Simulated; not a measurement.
# Cl4Sc4, r2SCAN +U: a self-consistent calculation at fixed positions

Program: an electronic-structure code (development build), plane waves with its own PAW datasets. The cell is strained, with displaced atoms. It was generated, and needn't be a real material.

## Input

Lengths are in Å, energies in eV and positions fractional. Keys for the starting density, mixing and convergence are left out.

```yaml
crystal:
  lattice:
    - [5.118646, 2.982957, 0.032998]
    - [-1.757073, 3.071044, 0.007177]
    - [1.739313, 1.034674, 8.777656]
  atoms:
    - { symbol: Cl, position: [0.109487, 0.491488, 0.180009] }
    - { symbol: Cl, position: [0.618124, 0.998078, 0.161483] }
    - { symbol: Cl, position: [0.383779, 0.007257, 0.822049] }
    - { symbol: Cl, position: [0.899018, 0.474508, 0.831255] }
    - { symbol: Sc, position: [0.290692, 0.493656, 0.64767] }
    - { symbol: Sc, position: [0.800618, 0.005563, 0.634986] }
    - { symbol: Sc, position: [0.203621, 0.972121, 0.368013] }
    - { symbol: Sc, position: [0.7285, 0.477786, 0.346051] }
kpoints:
  mp_grid: { grid: [3, 5, 2], shift: [0.5, 0.5, 0.0] }
magnetization:
  spin_polarized: false
scf:
  occupations: { method: gaussian, width: 0.0733 }
  lower_state_search: "off"
hamiltonian:
  pseudopotentials: { kind: paw }
  xc: r2scan
  hubbard:
    projectors: all-electron-ortho-atomic
    sites: [{ species: Sc, l: d, u_eff: 6.92 }]
basis:
  ecutwfc: 500
```

## Result

- Free energy: -12891.3172 eV per cell, -1611.4147 eV per atom (its zero depends on the PAW datasets)
- Energy extrapolated to zero smearing: -12891.3145 eV per cell
- Valence electrons: 72
- k-points at the start of the run: 16
- Spin: not polarised

Electrons near each atom are the smooth valence density's integral over a sphere (radii in Å: Cl 1.28, Sc 1.40). The spheres may overlap, only waves up to 11 Å⁻¹ are summed, and the values aren't ionic charges.

| Atom | Electrons |
|---|---|
| Cl 1 | 6.38 |
| Cl 2 | 6.32 |
| Cl 3 | 6.36 |
| Cl 4 | 6.34 |
| Sc 5 | 9.36 |
| Sc 6 | 9.42 |
| Sc 7 | 9.49 |
| Sc 8 | 9.35 |

Eigenvalues of the Hubbard occupation matrices (for one spin):

- Sc 5 3d: 0.06 0.07 0.07 0.23 0.26
- Sc 6 3d: 0.04 0.05 0.10 0.12 0.52
- Sc 7 3d: 0.04 0.05 0.08 0.11 0.58
- Sc 8 3d: 0.04 0.06 0.10 0.18 0.30

Long-wave Fourier components of the smooth valence density, as its integral over the cell times exp(-iG·r), in electrons:

| h k l | d, Å | Re | Im |
|---|---|---|---|
| 0 0 1 | 8.766 | -13.1 | 0.01 |
| 1 0 0 | 5.765 | 2.65 | 0.06 |
| 1 0 1 | 5.424 | 0.31 | 0.01 |
| 0 0 2 | 4.383 | -17.5 | -0.33 |
| 1 0 -1 | 4.377 | -3.04 | 1.35 |
| 1 0 2 | 3.955 | 0.81 | 1.59 |
| 0 1 0 | 3.538 | 0.31 | -1.30 |
| 0 1 1 | 3.285 | 0.05 | -0.03 |
| 0 1 -1 | 3.276 | -2.10 | -0.84 |
| 1 0 -2 | 3.157 | -1.08 | -1.18 |
| 1 1 0 | 3.025 | -2.67 | -0.17 |
| 1 -1 0 | 3.006 | -6.57 | 0.01 |
| 1 1 1 | 2.975 | -20.1 | -0.88 |
| 1 -1 1 | 2.951 | -18.6 | 2.51 |

This state isn't known to be the ground state.
